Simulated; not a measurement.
# SePr, r2SCAN with spin-orbit coupling: a self-consistent calculation at fixed positions

Program: an electronic-structure code (development build), plane waves with its own PAW datasets. The cell is a known structure type with other elements put in, then strained and with its atoms displaced. It was generated, and needn't be a real material.

## Input

Lengths are in Å, energies in eV and positions fractional. Keys for the starting density, mixing and convergence are left out.

```yaml
crystal:
  lattice:
    - [-0.072162, 3.072998, 3.000995]
    - [2.923252, 0.008299, 2.920534]
    - [2.970624, 3.039909, -0.039073]
  atoms:
    - { symbol: Se, position: [0.011114, 0.004536, 0.986909] }
    - { symbol: Pr, position: [0.479628, 0.491355, 0.5028], spin: 2, spin_axis: [0.80893, -0.58668, -0.03796] }
kpoints:
  mp_grid: { grid: [5, 5, 5], shift: [0.0, 0.0, 0.5] }
magnetization:
  noncollinear: true
  spin_orbit: true
scf:
  occupations: { method: gaussian, width: 0.0329 }
hamiltonian:
  pseudopotentials: { kind: paw_fr }
  xc: r2scan
basis:
  ecutwfc: 500
```

## Result

- Free energy: -12412.7526 eV per cell, -6206.3763 eV per atom (its zero depends on the PAW datasets)
- Energy extrapolated to zero smearing: -12412.7516 eV per cell
- Valence electrons: 29
- k-points at the start of the run: 125
- Spin: spinor wavefunctions
- Total spin moment of the cell: about (2.2, -1.6, -0.1) μB

Electrons near each atom are the smooth valence density's integral over a sphere (radii in Å: Se 1.40, Pr 1.40). The spheres may overlap, only waves up to 11 Å⁻¹ are summed, and the values aren't ionic charges. The spin moments are the program's own, under a smooth weight round each atom that overlaps its neighbours', so an atom can show some of a neighbour's spin and they needn't add up to the total.

| Atom | Electrons | Spin moment (x, y, z), μB |
|---|---|---|
| Se 1 | 15.25 | -0.01, 0.01, 0.00 |
| Pr 2 | 10.50 | 1.82, -1.32, -0.09 |

Long-wave Fourier components of the smooth valence density, as the integral over the cell of the density times exp(-iG·r), in electrons:

| h k l | d, Å | Re | Im |
|---|---|---|---|
| 1 0 0 | 3.542 | 5.13 | -1.75 |
| 0 0 1 | 3.491 | 5.09 | 1.11 |
| 1 1 1 | 3.428 | 5.23 | -1.30 |
| 0 1 0 | 3.416 | 5.16 | -0.71 |
| 1 0 1 | 3.052 | 16.9 | 0.78 |
| 0 1 1 | 2.981 | 16.5 | 0.79 |
| 1 1 0 | 2.978 | 16.4 | -0.05 |
| 1 0 -1 | 2.150 | 11.3 | -0.82 |
| 2 1 1 | 2.146 | 11.2 | 0.17 |
| 1 -1 0 | 2.141 | 11.3 | -0.12 |
| 1 1 2 | 2.124 | 11.2 | 0.98 |
| 0 1 -1 | 2.117 | 11.1 | -0.70 |
| 1 2 1 | 2.066 | 10.7 | 0.24 |
| 2 0 1 | 1.850 | 5.17 | -0.89 |

This state isn't known to be the ground state. An open f shell has many self-consistent states, and a run often ends in a higher one.
